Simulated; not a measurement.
# Ti4P4, r2SCAN: a self-consistent calculation at fixed positions

Program: an electronic-structure code (development build), plane waves with its own PAW datasets. The cell is disordered. It was generated, and needn't be a real material.

## Input

Lengths are in Å, energies in eV and positions fractional. Keys for the starting density, mixing and convergence are left out.

```yaml
crystal:
  lattice:
    - [6.095925, -1.091408, -0.166986]
    - [-0.662806, 5.42132, 0.161594]
    - [-0.562786, 1.712717, 5.155616]
  atoms:
    - { symbol: Ti, position: [0.653639, 0.362408, 0.49708] }
    - { symbol: Ti, position: [0.845013, 0.781666, 0.788213] }
    - { symbol: Ti, position: [0.118734, 0.772213, 0.369726] }
    - { symbol: Ti, position: [0.056723, 0.303431, 0.926956] }
    - { symbol: P, position: [0.69784, 0.004105, 0.274433] }
    - { symbol: P, position: [0.322687, 0.037481, 0.823607] }
    - { symbol: P, position: [0.45879, 0.640773, 0.032185] }
    - { symbol: P, position: [0.089764, 0.239704, 0.450816] }
kpoints:
  mp_grid: { grid: [3, 4, 4], shift: [0.0, 0.5, 0.0] }
magnetization:
  spin_polarized: false
scf:
  occupations: { method: cold, width: 0.011 }
  lower_state_search: "off"
hamiltonian:
  pseudopotentials: { kind: paw }
  xc: r2scan
basis:
  ecutwfc: 500
```

## Result

- Free energy: -13054.1489 eV per cell, -1631.7686 eV per atom (its zero depends on the PAW datasets)
- Energy extrapolated to zero smearing: -13054.1489 eV per cell
- Valence electrons: 68
- k-points at the start of the run: 24
- Spin: not polarised

Electrons near each atom are the smooth valence density's integral over a sphere (radii in Å: Ti 1.40, P 1.39). The spheres may overlap, only waves up to 11 Å⁻¹ are summed, and the values aren't ionic charges.

| Atom | Electrons |
|---|---|
| Ti 1 | 10.52 |
| Ti 2 | 10.61 |
| Ti 3 | 10.49 |
| Ti 4 | 10.63 |
| P 5 | 4.28 |
| P 6 | 4.47 |
| P 7 | 4.42 |
| P 8 | 4.55 |

Long-wave Fourier components of the smooth valence density, as its integral over the cell times exp(-iG·r), in electrons:

| h k l | d, Å | Re | Im |
|---|---|---|---|
| 1 0 0 | 5.897 | 13.8 | 3.63 |
| 0 0 1 | 5.093 | -4.15 | 4.52 |
| 0 1 0 | 4.952 | -1.47 | 0.90 |
| 1 -1 0 | 4.370 | 2.49 | -5.59 |
| 0 1 1 | 4.296 | 3.20 | -0.43 |
| 1 -1 -1 | 4.085 | 6.94 | 8.06 |
| 1 0 -1 | 4.033 | 9.23 | -8.55 |
| 1 0 1 | 3.698 | -1.81 | -1.47 |
| 1 1 0 | 3.396 | 1.97 | 1.04 |
| 0 1 -1 | 3.094 | 0.22 | -0.68 |
| 1 1 1 | 3.072 | -11.4 | -18.6 |
| 2 0 0 | 2.948 | 0.82 | -12.1 |
| 2 -1 0 | 2.869 | 6.89 | 9.91 |
| 1 -1 1 | 2.864 | 4.68 | 24.4 |

This state isn't known to be the ground state.
